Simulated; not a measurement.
# K4Na2, a composed functional: a self-consistent calculation at fixed positions

Program: an electronic-structure code (development build), plane waves with its own PAW datasets. The cell is a known structure type with other elements put in, at an estimated volume. It was generated, and needn't be a real material.

## Input

Lengths are in Å, energies in eV and positions fractional. Keys for the starting density, mixing and convergence are left out.

```yaml
crystal:
  lattice:
    - [4.444201, 0.0, 0.0]
    - [0.0, 4.444201, 0.0]
    - [0.0, 0.0, 9.067258]
  atoms:
    - { symbol: K, position: [0.0, 0.0, 0.0] }
    - { symbol: K, position: [0.5, 0.5, 0.0] }
    - { symbol: K, position: [0.5, 0.0, 0.63] }
    - { symbol: K, position: [0.0, 0.5, 0.37] }
    - { symbol: Na, position: [0.5, 0.0, 0.27] }
    - { symbol: Na, position: [0.0, 0.5, 0.73] }
kpoints:
  mp_grid: { grid: [3, 3, 1], shift: [0, 0, 0] }
magnetization:
  spin_polarized: false
scf:
  occupations: { method: methfessel_paxton, width: 0.0554 }
hamiltonian:
  pseudopotentials: { kind: paw }
  xc:
    exchange: pbe
    correlation: pbe
    exx: { coeff: 0.479, omega: 0.309 }
basis:
  ecutwfc: 420
```

## Result

The hybrid ran on the mesh above. Its free energy and density were then corrected to a 4×4×2 mesh, by adding the change that a PBE run showed between the two meshes.

- Free energy: -9126.0403 eV per cell, -1521.0067 eV per atom (its zero depends on the PAW datasets)
- Valence electrons: 54
- k-points at the start of the run: 3
- Spin: not polarised

Electrons near each atom are the smooth valence density's integral over a sphere (radii in Å: K 1.40, Na 1.40). The spheres may overlap, only waves up to 11 Å⁻¹ are summed, and the values aren't ionic charges.

| Atom | Electrons |
|---|---|
| K 1 | 7.95 |
| K 2 | 7.95 |
| K 3 | 7.91 |
| K 4 | 7.91 |
| Na 5 | 8.42 |
| Na 6 | 8.42 |

Long-wave Fourier components of the smooth valence density, as its integral over the cell times exp(-iG·r), in electrons:

| h k l | d, Å | Re | Im |
|---|---|---|---|
| 0 0 1 | 9.067 | 3.02 | 0.00 |
| 0 0 2 | 4.534 | -2.61 | 0.00 |
| 0 1 1 | 3.991 | 0.00 | -5.65 |
| 0 1 -1 | 3.991 | 0.00 | 5.65 |
| 1 0 1 | 3.991 | 0.00 | 5.65 |
| 1 0 -1 | 3.991 | 0.00 | -5.65 |
| 0 1 2 | 3.174 | 0.00 | -7.23 |
| 0 1 -2 | 3.174 | 0.00 | 7.23 |
| 1 0 2 | 3.174 | 0.00 | 7.23 |
| 1 0 -2 | 3.174 | 0.00 | -7.23 |
| 1 1 0 | 3.143 | -13.5 | 0.00 |
| 1 -1 0 | 3.143 | -13.5 | 0.00 |
| 0 0 3 | 3.022 | 22.7 | 0.00 |
| 1 1 1 | 2.969 | 18.3 | 0.00 |

This state isn't known to be the ground state.
